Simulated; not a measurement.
# Sb6Sn6K2, r2SCAN: a self-consistent calculation at fixed positions

Program: an electronic-structure code (development build), plane waves with its own PAW datasets. The cell is a known structure type with other elements put in, then strained and with its atoms displaced. It was generated, and needn't be a real material.

## Input

Lengths are in Å, energies in eV and positions fractional. Keys for the starting density, mixing and convergence are left out.

```yaml
crystal:
  lattice:
    - [5.039433, 0.01191, 0.020873]
    - [0.019567, 8.213608, -0.058653]
    - [0.041512, -0.070997, 10.133911]
  atoms:
    - { symbol: Sb, position: [0.277558, 0.24745, 0.073499] }
    - { symbol: Sb, position: [0.799864, 0.732251, 0.946461] }
    - { symbol: Sb, position: [0.24416, 0.534638, 0.565746] }
    - { symbol: Sb, position: [0.236346, 0.98176, 0.570713] }
    - { symbol: Sb, position: [0.732064, 0.459148, 0.415227] }
    - { symbol: Sb, position: [0.783682, 0.02545, 0.410054] }
    - { symbol: Sn, position: [0.220856, 0.249965, 0.38992] }
    - { symbol: Sn, position: [0.776527, 0.756303, 0.628316] }
    - { symbol: Sn, position: [0.265956, 0.54525, 0.893551] }
    - { symbol: Sn, position: [0.259007, 0.937179, 0.882209] }
    - { symbol: Sn, position: [0.721324, 0.460402, 0.12753] }
    - { symbol: Sn, position: [0.762896, 0.046604, 0.102042] }
    - { symbol: K, position: [0.262082, 0.750999, 0.260902] }
    - { symbol: K, position: [0.730307, 0.252166, 0.741004] }
kpoints:
  mp_grid: { grid: [4, 3, 2], shift: [0.0, 0.5, 0.5] }
magnetization:
  spin_polarized: false
scf:
  occupations: { method: fermi_dirac }
  lower_state_search: "off"
hamiltonian:
  pseudopotentials: { kind: paw }
  xc: r2scan
basis:
  ecutwfc: 500
```

## Result

- Free energy: -78309.7300 eV per cell, -5593.5521 eV per atom (its zero depends on the PAW datasets)
- Energy extrapolated to zero smearing: -78309.6135 eV per cell
- Valence electrons: 192
- k-points at the start of the run: 12
- Spin: not polarised

Electrons near each atom are the smooth valence density's integral over a sphere (radii in Å: Sb 1.40, Sn 1.40, K 1.40). The spheres may overlap, only waves up to 11 Å⁻¹ are summed, and the values aren't ionic charges.

| Atom | Electrons |
|---|---|
| Sb 1 | 13.09 |
| Sb 2 | 13.14 |
| Sb 3 | 13.10 |
| Sb 4 | 13.12 |
| Sb 5 | 13.12 |
| Sb 6 | 13.12 |
| Sn 7 | 12.26 |
| Sn 8 | 12.13 |
| Sn 9 | 12.19 |
| Sn 10 | 12.15 |
| Sn 11 | 12.23 |
| Sn 12 | 12.18 |
| K 13 | 7.84 |
| K 14 | 7.82 |

Long-wave Fourier components of the smooth valence density, as its integral over the cell times exp(-iG·r), in electrons:

| h k l | d, Å | Re | Im |
|---|---|---|---|
| 0 0 1 | 10.133 | -4.43 | -3.83 |
| 0 1 0 | 8.213 | -0.97 | 0.43 |
| 0 1 -1 | 6.425 | 24.2 | 1.90 |
| 0 1 1 | 6.337 | -26.8 | 4.72 |
| 0 0 2 | 5.066 | 38.0 | 1.25 |
| 1 0 0 | 5.039 | 3.95 | -0.89 |
| 1 0 1 | 4.527 | 7.94 | 3.75 |
| 1 0 -1 | 4.497 | -18.3 | 0.75 |
| 0 1 -2 | 4.340 | 2.35 | 1.17 |
| 1 1 0 | 4.304 | -1.90 | 4.52 |
| 1 -1 0 | 4.286 | 15.6 | -6.18 |
| 0 1 2 | 4.285 | -2.44 | -0.80 |
| 0 2 0 | 4.106 | 19.2 | -0.97 |
| 1 -1 1 | 3.968 | 5.41 | -7.89 |

This state isn't known to be the ground state.
